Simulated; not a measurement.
# Sn2Sb2O6H2, LDA with spin-orbit coupling: a self-consistent calculation at fixed positions

Program: an electronic-structure code (development build), plane waves with its own PAW datasets. The cell is a known structure type with other elements put in, at an estimated volume. It was generated, and needn't be a real material.

## Input

Lengths are in Å, energies in eV and positions fractional. Keys for the starting density, mixing and convergence are left out.

```yaml
crystal:
  lattice:
    - [4.836106, 0.0, 4.159626]
    - [3.664275, -6.394006, 0.0]
    - [2.492444, 0.0, -4.159626]
  atoms:
    - { symbol: Sn, position: [0.75608, 0.27076, 0.82781] }
    - { symbol: Sn, position: [0.02684, 0.72924, 0.59857] }
    - { symbol: Sb, position: [0.36444, 0.27832, 0.25664] }
    - { symbol: Sb, position: [0.64276, 0.72168, 0.03496] }
    - { symbol: O, position: [0.5957, 0.1586, 0.1785] }
    - { symbol: O, position: [0.7543, 0.8414, 0.8371] }
    - { symbol: O, position: [0.1453, 0.4368, 0.9722] }
    - { symbol: O, position: [0.5821, 0.5632, 0.909] }
    - { symbol: O, position: [0.4087, 0.3864, 0.4878] }
    - { symbol: O, position: [0.7951, 0.6136, 0.3742] }
    - { symbol: H, position: [0.266069, 0.142695, 0.379475] }
    - { symbol: H, position: [0.408764, 0.857305, 0.02217] }
kpoints:
  mp_grid: { grid: [3, 3, 4], shift: [0.0, 0.5, 0.0] }
magnetization:
  noncollinear: true
  spin_orbit: true
scf:
  occupations: { method: fermi_dirac }
hamiltonian:
  pseudopotentials: { kind: paw_fr }
  xc: lda
basis:
  ecutwfc: 420
```

## Result

- Free energy: -27780.9808 eV per cell, -2315.0817 eV per atom (its zero depends on the PAW datasets)
- Energy extrapolated to zero smearing: -27780.9808 eV per cell
- Valence electrons: 96
- k-points at the start of the run: 19
- Spin: spinor wavefunctions, with every site's spin moment under 0.01 μB

Electrons near each atom are the smooth valence density's integral over a sphere (radii in Å: Sn 1.40, Sb 1.40, O 0.95, H 0.66). The spheres may overlap, only waves up to 11 Å⁻¹ are summed, and the values aren't ionic charges.

| Atom | Electrons |
|---|---|
| Sn 1 | 12.07 |
| Sn 2 | 12.07 |
| Sb 3 | 17.21 |
| Sb 4 | 17.21 |
| O 5 | 6.04 |
| O 6 | 6.04 |
| O 7 | 6.04 |
| O 8 | 6.04 |
| O 9 | 6.04 |
| O 10 | 6.04 |
| H 11 | 0.85 |
| H 12 | 0.85 |

Long-wave Fourier components of the smooth valence density, as its integral over the cell times exp(-iG·r), in electrons:

| h k l | d, Å | Re | Im |
|---|---|---|---|
| 0 1 0 | 6.394 | -19.4 | 0.00 |
| 1 0 0 | 5.642 | -13.9 | 18.0 |
| 1 1 0 | 5.642 | -13.9 | 18.0 |
| 0 0 1 | 4.476 | 12.8 | 0.37 |
| 0 1 1 | 4.476 | -12.8 | -0.37 |
| 1 2 0 | 3.528 | 15.4 | -10.4 |
| 1 -1 0 | 3.528 | 15.4 | -10.4 |
| 1 1 -1 | 3.487 | -7.98 | -32.4 |
| 1 -1 -1 | 3.487 | 7.98 | 32.4 |
| 0 2 0 | 3.197 | -30.0 | 0.00 |
| 0 1 -1 | 3.181 | 10.0 | 0.77 |
| 0 2 1 | 3.181 | -10.0 | 0.77 |
| 2 1 0 | 3.143 | 16.9 | 9.68 |
| 1 0 1 | 3.088 | -23.0 | 27.2 |

This state isn't known to be the ground state.
